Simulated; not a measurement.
# F12As3K2, PBE: a self-consistent calculation at fixed positions

Program: an electronic-structure code (development build), plane waves with its own PAW datasets. The cell is a crystal's, with a point defect. It was generated, and needn't be a real material.

## Input

Lengths are in Å, energies in eV and positions fractional. Keys for the starting density, mixing and convergence are left out.

```yaml
crystal:
  lattice:
    - [7.709611, 4.426112, 5.01836]
    - [-3.891727, 2.226523, 2.553606]
    - [-0.006798, -4.441309, 2.532916]
  atoms:
    - { symbol: F, position: [0.128127, 0.274057, 0.92897] }
    - { symbol: F, position: [0.626682, 0.287169, 0.94647] }
    - { symbol: F, position: [0.465189, 0.278138, 0.278234] }
    - { symbol: F, position: [0.963222, 0.25794, 0.272687] }
    - { symbol: F, position: [0.137892, 0.929436, 0.266532] }
    - { symbol: F, position: [0.636313, 0.911581, 0.276074] }
    - { symbol: F, position: [0.041115, 0.739867, 0.723096] }
    - { symbol: F, position: [0.543774, 0.731462, 0.751166] }
    - { symbol: F, position: [0.372841, 0.739432, 0.083504] }
    - { symbol: F, position: [0.871632, 0.748548, 0.063974] }
    - { symbol: F, position: [0.359092, 0.064375, 0.730057] }
    - { symbol: F, position: [0.864962, 0.073448, 0.732073] }
    - { symbol: As, position: [0.999636, 0.000966, 0.998734] }
    - { symbol: As, position: [0.501536, 0.994631, 0.999285] }
    - { symbol: K, position: [0.257105, 0.525752, 0.504596] }
    - { symbol: K, position: [0.747911, 0.500365, 0.489975] }
    - { symbol: As, position: [0.966893, 0.132382, 0.551818] }
kpoints:
  mp_grid: { grid: [2, 4, 4], shift: [0.0, 0.0, 0.0] }
magnetization:
  spin_polarized: false
scf:
  occupations: { method: fermi_dirac }
  lower_state_search: "off"
hamiltonian:
  pseudopotentials: { kind: paw }
  xc: pbe
total_charge: 2
basis:
  ecutwfc: 420
```

## Result

- Free energy: -27345.1491 eV per cell, -1608.5382 eV per atom (its zero depends on the PAW datasets)
- Energy extrapolated to zero smearing: -27345.0397 eV per cell
- Valence electrons: 145
- k-points at the start of the run: 20
- Spin: not polarised

Electrons near each atom are the smooth valence density's integral over a sphere (radii in Å: F 0.96, As 1.40, K 1.40). The spheres may overlap, only waves up to 11 Å⁻¹ are summed, and the values aren't ionic charges.

| Atom | Electrons |
|---|---|
| F 1 | 6.62 |
| F 2 | 6.61 |
| F 3 | 6.53 |
| F 4 | 6.88 |
| F 5 | 6.60 |
| F 6 | 6.61 |
| F 7 | 6.62 |
| F 8 | 6.61 |
| F 9 | 6.62 |
| F 10 | 6.67 |
| F 11 | 6.57 |
| F 12 | 7.05 |
| As 13 | 15.20 |
| As 14 | 14.61 |
| K 15 | 7.76 |
| K 16 | 7.77 |
| As 17 | 16.43 |

Long-wave Fourier components of the smooth valence density, as its integral over the cell times exp(-iG·r), in electrons:

| h k l | d, Å | Re | Im |
|---|---|---|---|
| 1 0 0 | 9.987 | 13.0 | 2.86 |
| 0 1 0 | 5.052 | 36.4 | -6.31 |
| 0 0 1 | 5.009 | 16.1 | 3.08 |
| 2 0 0 | 4.994 | 39.6 | 3.87 |
| 1 -1 0 | 4.828 | 8.03 | 10.9 |
| 1 0 -1 | 4.784 | -11.3 | -6.48 |
| 1 1 0 | 4.244 | 12.3 | -8.47 |
| 1 0 1 | 4.223 | -10.8 | 3.30 |
| 2 -1 0 | 3.873 | 34.5 | 13.2 |
| 0 1 -1 | 3.858 | 22.5 | 4.99 |
| 2 0 -1 | 3.847 | 25.5 | -8.50 |
| 1 -1 1 | 3.602 | -6.44 | -6.14 |
| 1 1 -1 | 3.596 | -10.6 | 3.12 |
| 1 -1 -1 | 3.363 | -0.55 | -9.21 |

This state isn't known to be the ground state.
